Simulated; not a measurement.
# LaGe2Ir2, PBE with spin-orbit coupling: a self-consistent calculation at fixed positions

Program: an electronic-structure code (development build), plane waves with its own PAW datasets. The cell is a known structure type with other elements put in, then strained and with its atoms displaced. It was generated, and needn't be a real material.

## Input

Lengths are in Å, energies in eV and positions fractional. Keys for the starting density, mixing and convergence are left out.

```yaml
crystal:
  lattice:
    - [0.089552, 4.062057, 0.01158]
    - [4.254466, 0.089552, -0.063547]
    - [2.250842, 2.06144, -5.125678]
  atoms:
    - { symbol: La, position: [0.99641, 0.023145, 0.984022] }
    - { symbol: Ge, position: [0.398053, 0.38896, 0.24314] }
    - { symbol: Ge, position: [0.619936, 0.588997, 0.785174] }
    - { symbol: Ir, position: [0.812839, 0.197751, 0.513639], spin: 1, spin_axis: [0.37421, -0.38973, 0.84147] }
    - { symbol: Ir, position: [0.245855, 0.827197, 0.464335], spin: 1, spin_axis: [0.37421, -0.38973, 0.84147] }
kpoints:
  mp_grid: { grid: [5, 5, 4], shift: [0.5, 0.5, 0.5] }
magnetization:
  noncollinear: true
  spin_orbit: true
scf:
  occupations: { method: gaussian, width: 0.0145 }
hamiltonian:
  pseudopotentials: { kind: paw_fr }
  xc: pbe
basis:
  ecutwfc: 420
```

## Result

- Free energy: -38780.7549 eV per cell, -7756.1510 eV per atom (its zero depends on the PAW datasets)
- Energy extrapolated to zero smearing: -38780.7548 eV per cell
- Valence electrons: 73
- k-points at the start of the run: 100
- Spin: spinor wavefunctions, with every site's spin moment under 0.01 μB

Electrons near each atom are the smooth valence density's integral over a sphere (radii in Å: La 1.40, Ge 1.40, Ir 1.40). The spheres may overlap, only waves up to 11 Å⁻¹ are summed, and the values aren't ionic charges.

| Atom | Electrons |
|---|---|
| La 1 | 8.37 |
| Ge 2 | 13.87 |
| Ge 3 | 13.46 |
| Ir 4 | 16.40 |
| Ir 5 | 16.42 |

Long-wave Fourier components of the smooth valence density, as its integral over the cell times exp(-iG·r), in electrons:

| h k l | d, Å | Re | Im |
|---|---|---|---|
| 0 0 1 | 5.098 | -17.0 | -1.45 |
| 0 1 1 | 3.966 | -15.5 | 0.07 |
| 0 1 0 | 3.881 | -2.28 | -2.85 |
| 1 0 0 | 3.780 | -6.06 | 0.16 |
| 1 0 1 | 3.763 | -18.8 | 4.02 |
| 1 1 1 | 3.001 | 3.65 | 2.33 |
| 1 -1 0 | 2.874 | 6.87 | -0.10 |
| 0 1 2 | 2.695 | 16.3 | -0.96 |
| 0 1 -1 | 2.615 | 2.21 | 1.97 |
| 1 0 -1 | 2.614 | 11.6 | 0.32 |
| 1 1 2 | 2.605 | 20.1 | -1.95 |
| 1 0 2 | 2.597 | 21.2 | -2.07 |
| 1 1 0 | 2.567 | 23.0 | -4.60 |
| 0 0 2 | 2.549 | 1.62 | 5.78 |

This state isn't known to be the ground state.
